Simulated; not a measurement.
# Cs2NaCrF6, r2SCAN +U: a self-consistent calculation at fixed positions

Program: an electronic-structure code (development build), plane waves with its own PAW datasets. The cell is a slab in vacuum. It was generated, and needn't be a real material.

## Input

Lengths are in Å, energies in eV and positions fractional. Keys for the starting density, mixing and convergence are left out.

```yaml
crystal:
  lattice:
    - [6.020453, 0.0, 0.0]
    - [3.108005, 5.203267, 0.0]
    - [0.0, 0.0, 13.916705]
  atoms:
    - { symbol: Cs, position: [0.535194, 0.520766, 0.306787] }
    - { symbol: Cs, position: [0.847167, 0.862637, 0.12104] }
    - { symbol: Na, position: [0.510436, 0.523316, 0.047675] }
    - { symbol: Cr, position: [0.162875, 0.184024, 0.212746] }
    - { symbol: F, position: [0.027569, 0.528495, 0.294793] }
    - { symbol: F, position: [0.509972, 0.029579, 0.304862] }
    - { symbol: F, position: [0.36606, 0.899099, 0.136197] }
    - { symbol: F, position: [0.896679, 0.344474, 0.134331] }
    - { symbol: F, position: [0.359321, 0.322353, 0.129185] }
    - { symbol: F, position: [0.080734, 0.038281, 0.300983] }
kpoints:
  mp_grid: { grid: [4, 4, 1], shift: [0.5, 0.0, 0.0] }
magnetization:
  spin_polarized: true
scf:
  occupations: { method: cold, width: 0.0501 }
hamiltonian:
  pseudopotentials: { kind: paw }
  xc: r2scan
  hubbard:
    projectors: all-electron-ortho-atomic
    sites: [{ species: Cr, l: d, u: 7.42, j: 0.93 }]
basis:
  ecutwfc: 500
```

## Result

- Free energy: -21109.0066 eV per cell, -2110.9007 eV per atom (its zero depends on the PAW datasets)
- Energy extrapolated to zero smearing: -21109.0066 eV per cell
- Valence electrons: 83
- k-points at the start of the run: 8
- Spin: collinear
- Total spin moment of the cell: about 3.0 μB

Electrons near each atom are the smooth valence density's integral over a sphere (radii in Å: Cs 1.40, Na 1.40, Cr 1.40, F 0.96). The spheres may overlap, only waves up to 11 Å⁻¹ are summed, and the values aren't ionic charges. The spin moments are the program's own, from other spheres that don't overlap.

| Atom | Electrons | Spin moment, μB |
|---|---|---|
| Cs 1 | 6.70 | 0.00 |
| Cs 2 | 6.70 | 0.00 |
| Na 3 | 8.26 | 0.00 |
| Cr 4 | 14.42 | 2.20 |
| F 5 | 6.70 | 0.00 |
| F 6 | 6.69 | -0.01 |
| F 7 | 6.79 | 0.01 |
| F 8 | 6.83 | 0.03 |
| F 9 | 6.75 | 0.00 |
| F 10 | 6.82 | 0.04 |

Eigenvalues of the Hubbard occupation matrices (spin up; spin down):

- Cr 4 3d: 0.20 0.21 0.97 0.98 0.98; 0.06 0.07 0.08 0.18 0.20

Long-wave Fourier components of the smooth valence density, as its integral over the cell times exp(-iG·r), in electrons:

| h k l | d, Å | Re | Im |
|---|---|---|---|
| 0 0 1 | 13.917 | 21.9 | -65.3 |
| 0 0 2 | 6.958 | -28.2 | -21.0 |
| 1 1 0 | 5.253 | -5.99 | -15.0 |
| 0 1 0 | 5.203 | 0.18 | -13.3 |
| 1 0 0 | 5.169 | -1.75 | -13.2 |
| 1 1 1 | 4.915 | -10.4 | 6.38 |
| 1 1 -1 | 4.915 | 16.6 | -12.9 |
| 0 1 1 | 4.874 | -17.9 | -7.54 |
| 0 1 -1 | 4.874 | 8.12 | 1.42 |
| 1 0 1 | 4.845 | -18.3 | -5.29 |
| 1 0 -1 | 4.845 | 7.75 | 1.71 |
| 0 0 3 | 4.639 | -1.05 | 0.66 |
| 1 1 2 | 4.193 | 8.71 | 11.2 |
| 1 1 -2 | 4.193 | 19.3 | 8.47 |

This state isn't known to be the ground state.
